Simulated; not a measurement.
# Bi6I2O2, HSE06: a self-consistent calculation at fixed positions

Program: an electronic-structure code (development build), plane waves with its own PAW datasets. The cell is a known structure type with other elements put in, then strained and with its atoms displaced. It was generated, and needn't be a real material.

## Input

Lengths are in Å, energies in eV and positions fractional. Keys for the starting density, mixing and convergence are left out.

```yaml
crystal:
  lattice:
    - [3.670756, 6.307648, 0.020528]
    - [-3.668808, 6.306523, -0.013108]
    - [0.029933, 0.003812, 6.485464]
  atoms:
    - { symbol: Bi, position: [0.182463, 0.164991, 0.263095] }
    - { symbol: Bi, position: [0.870938, 0.354967, 0.791956] }
    - { symbol: Bi, position: [0.668225, 0.174502, 0.231626] }
    - { symbol: Bi, position: [0.868503, 0.820937, 0.738564] }
    - { symbol: Bi, position: [0.126453, 0.719137, 0.252755] }
    - { symbol: Bi, position: [0.300068, 0.86786, 0.740179] }
    - { symbol: I, position: [0.668192, 0.660225, 0.249314] }
    - { symbol: I, position: [0.301614, 0.364939, 0.768241] }
    - { symbol: O, position: [0.990561, 0.95626, 0.971098] }
    - { symbol: O, position: [0.017985, 0.958328, 0.495795] }
kpoints:
  mp_grid: { grid: [2, 2, 2], shift: [0, 0, 0] }
magnetization:
  spin_polarized: false
scf:
  occupations: { method: gaussian, width: 0.0222 }
hamiltonian:
  pseudopotentials: { kind: paw }
  xc: hse06
basis:
  ecutwfc: 420
```

## Result

The hybrid ran on the mesh above. Its free energy and density were then corrected to a 3×3×3 mesh, by adding the change that a PBE run showed between the two meshes.

- Free energy: -90563.2122 eV per cell, -9056.3212 eV per atom (its zero depends on the PAW datasets)
- Valence electrons: 136
- k-points at the start of the run: 8
- Spin: not polarised

Electrons near each atom are the smooth valence density's integral over a sphere (radii in Å: Bi 1.40, I 1.40, O 0.95). The spheres may overlap, only waves up to 11 Å⁻¹ are summed, and the values aren't ionic charges.

| Atom | Electrons |
|---|---|
| Bi 1 | 12.62 |
| Bi 2 | 12.63 |
| Bi 3 | 12.61 |
| Bi 4 | 12.67 |
| Bi 5 | 12.67 |
| Bi 6 | 12.61 |
| I 7 | 15.00 |
| I 8 | 15.02 |
| O 9 | 5.57 |
| O 10 | 5.58 |

Long-wave Fourier components of the smooth valence density, as its integral over the cell times exp(-iG·r), in electrons:

| h k l | d, Å | Re | Im |
|---|---|---|---|
| 0 0 1 | 6.485 | 3.53 | 0.30 |
| 1 0 0 | 6.345 | 20.3 | -4.50 |
| 0 1 0 | 6.343 | 9.09 | 5.20 |
| 1 1 0 | 6.307 | 6.64 | 1.20 |
| 1 0 1 | 4.555 | 10.4 | 11.4 |
| 0 1 -1 | 4.551 | -6.57 | -1.34 |
| 1 1 1 | 4.524 | -3.97 | -1.63 |
| 1 1 -1 | 4.519 | 4.86 | 3.29 |
| 0 1 1 | 4.518 | -0.50 | -8.73 |
| 1 0 -1 | 4.516 | -10.4 | -3.95 |
| 1 -1 0 | 3.670 | 15.1 | -11.2 |
| 2 1 0 | 3.649 | 13.0 | 4.66 |
| 1 2 0 | 3.648 | 14.6 | 9.79 |
| 0 0 2 | 3.243 | -61.5 | 5.95 |

This state isn't known to be the ground state.
